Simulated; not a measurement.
# O2Cs2WCl4, PBE with spin-orbit coupling: a self-consistent calculation at fixed positions

Program: an electronic-structure code (development build), plane waves with its own PAW datasets. The cell is a known structure type with other elements put in, then strained and with its atoms displaced. It was generated, and needn't be a real material.

## Input

Lengths are in Å, energies in eV and positions fractional. Keys for the starting density, mixing and convergence are left out.

```yaml
crystal:
  lattice:
    - [5.88146, 3.8242, -0.013603]
    - [5.865237, -3.799079, 0.000797]
    - [1.002624, 0.012837, -5.669204]
  atoms:
    - { symbol: O, position: [0.116739, 0.099769, 0.761885] }
    - { symbol: O, position: [0.853051, 0.882402, 0.24576] }
    - { symbol: Cs, position: [0.667852, 0.651032, 0.681535] }
    - { symbol: Cs, position: [0.339302, 0.305333, 0.340773] }
    - { symbol: W, position: [0.988314, 0.000654, 0.999879] }
    - { symbol: Cl, position: [0.667646, 0.157557, 0.77905] }
    - { symbol: Cl, position: [0.846984, 0.342889, 0.228063] }
    - { symbol: Cl, position: [0.363844, 0.82932, 0.222079] }
    - { symbol: Cl, position: [0.139469, 0.648517, 0.799303] }
kpoints:
  mp_grid: { grid: [3, 3, 3], shift: [0.0, 0.0, 0.5] }
magnetization:
  noncollinear: true
  spin_orbit: true
scf:
  occupations: { method: gaussian, width: 0.0265 }
hamiltonian:
  pseudopotentials: { kind: paw_fr }
  xc: pbe
basis:
  ecutwfc: 420
```

## Result

- Free energy: -27220.5398 eV per cell, -3024.5044 eV per atom (its zero depends on the PAW datasets)
- Energy extrapolated to zero smearing: -27220.5398 eV per cell
- Valence electrons: 72
- k-points at the start of the run: 14
- Spin: spinor wavefunctions, with every site's spin moment under 0.01 μB

Electrons near each atom are the smooth valence density's integral over a sphere (radii in Å: O 0.95, Cs 1.40, W 1.40, Cl 1.28). The spheres may overlap, only waves up to 11 Å⁻¹ are summed, and the values aren't ionic charges.

| Atom | Electrons |
|---|---|
| O 1 | 5.72 |
| O 2 | 5.60 |
| Cs 3 | 6.69 |
| Cs 4 | 6.69 |
| W 5 | 12.77 |
| Cl 6 | 6.18 |
| Cl 7 | 6.15 |
| Cl 8 | 6.14 |
| Cl 9 | 6.16 |

Long-wave Fourier components of the smooth valence density, as its integral over the cell times exp(-iG·r), in electrons:

| h k l | d, Å | Re | Im |
|---|---|---|---|
| 1 0 0 | 6.375 | 12.7 | 2.75 |
| 0 1 0 | 6.354 | 13.5 | -0.22 |
| 1 1 0 | 5.782 | 13.4 | 0.06 |
| 0 0 1 | 5.668 | 10.2 | 0.06 |
| 1 0 1 | 4.463 | 12.7 | 2.40 |
| 1 1 1 | 4.457 | 13.4 | 3.18 |
| 0 1 1 | 4.440 | 11.2 | 0.68 |
| 0 1 -1 | 4.047 | 11.4 | 1.86 |
| 1 0 -1 | 4.041 | 11.8 | -1.18 |
| 1 -1 0 | 3.812 | 9.24 | 0.84 |
| 1 1 -1 | 3.734 | 11.9 | -1.04 |
| 2 1 0 | 3.445 | 8.74 | 2.41 |
| 1 2 0 | 3.435 | 10.2 | 0.36 |
| 2 0 0 | 3.188 | -1.03 | 1.50 |

This state isn't known to be the ground state.
